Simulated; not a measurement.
# Ga2Se4Tl2, a composed functional: a self-consistent calculation at fixed positions

Program: an electronic-structure code (development build), plane waves with its own PAW datasets. The cell is a known structure type with other elements put in, at an estimated volume, with no exact symmetry. It was generated, and needn't be a real material.

## Input

Lengths are in Å, energies in eV and positions fractional. Keys for the starting density, mixing and convergence are left out.

```yaml
crystal:
  lattice:
    - [0.10403624, -0.03963237, 6.71969346]
    - [4.26522037, -4.13974914, 3.44804566]
    - [4.03111991, 4.00968492, -3.32030872]
  atoms:
    - { symbol: Ga, position: [0.762552, 0.494124, 0.507892] }
    - { symbol: Ga, position: [0.25624, 0.498831, 0.501479] }
    - { symbol: Se, position: [0.680623, 0.49561, 0.845233] }
    - { symbol: Se, position: [0.172378, 0.155193, 0.502586] }
    - { symbol: Se, position: [0.319119, 0.507314, 0.157711] }
    - { symbol: Se, position: [0.828951, 0.835845, 0.499958] }
    - { symbol: Tl, position: [0.238654, 0.009553, 0.992631] }
    - { symbol: Tl, position: [0.75856, 0.995787, 0.998159] }
kpoints:
  mp_grid: { grid: [4, 3, 3], shift: [0.5, 0.0, 0.0] }
magnetization:
  spin_polarized: false
scf:
  occupations: { method: fermi_dirac, width: 0.0238 }
  lower_state_search: "off"
hamiltonian:
  pseudopotentials: { kind: paw }
  xc: { exchange: { b88: 0.76, pbe: 0.24 }, correlation: lyp }
basis:
  ecutwfc: 420
```

## Result

- Free energy: -52418.8645 eV per cell, -6552.3581 eV per atom (its zero depends on the PAW datasets)
- Energy extrapolated to zero smearing: -52418.8645 eV per cell
- Valence electrons: 116
- k-points at the start of the run: 18
- Spin: not polarised

Electrons near each atom are the smooth valence density's integral over a sphere (radii in Å: Ga 1.40, Se 1.40, Tl 1.40). The spheres may overlap, only waves up to 11 Å⁻¹ are summed, and the values aren't ionic charges.

| Atom | Electrons |
|---|---|
| Ga 1 | 11.85 |
| Ga 2 | 11.84 |
| Se 3 | 14.96 |
| Se 4 | 14.94 |
| Se 5 | 14.94 |
| Se 6 | 14.95 |
| Tl 7 | 11.16 |
| Tl 8 | 11.15 |

Long-wave Fourier components of the smooth valence density, as its integral over the cell times exp(-iG·r), in electrons:

| h k l | d, Å | Re | Im |
|---|---|---|---|
| 0 1 0 | 5.889 | -14.8 | -0.17 |
| 0 0 1 | 5.707 | -14.3 | 1.35 |
| 1 1 0 | 5.299 | -0.68 | -0.43 |
| 1 1 -1 | 5.201 | -0.47 | 0.43 |
| 1 0 0 | 5.144 | 3.11 | -0.08 |
| 1 0 -1 | 5.143 | 2.03 | 0.07 |
| 0 1 1 | 4.145 | 11.7 | 0.04 |
| 0 1 -1 | 4.053 | 9.54 | -0.26 |
| 2 1 -1 | 3.358 | 12.4 | 2.40 |
| 1 2 0 | 3.313 | -35.0 | -0.99 |
| 1 2 -1 | 3.265 | 33.4 | 1.34 |
| 1 1 1 | 3.233 | 35.1 | -0.24 |
| 1 -1 -1 | 3.222 | -33.8 | 0.29 |
| 1 -1 0 | 3.200 | 32.4 | -0.56 |

This state isn't known to be the ground state.
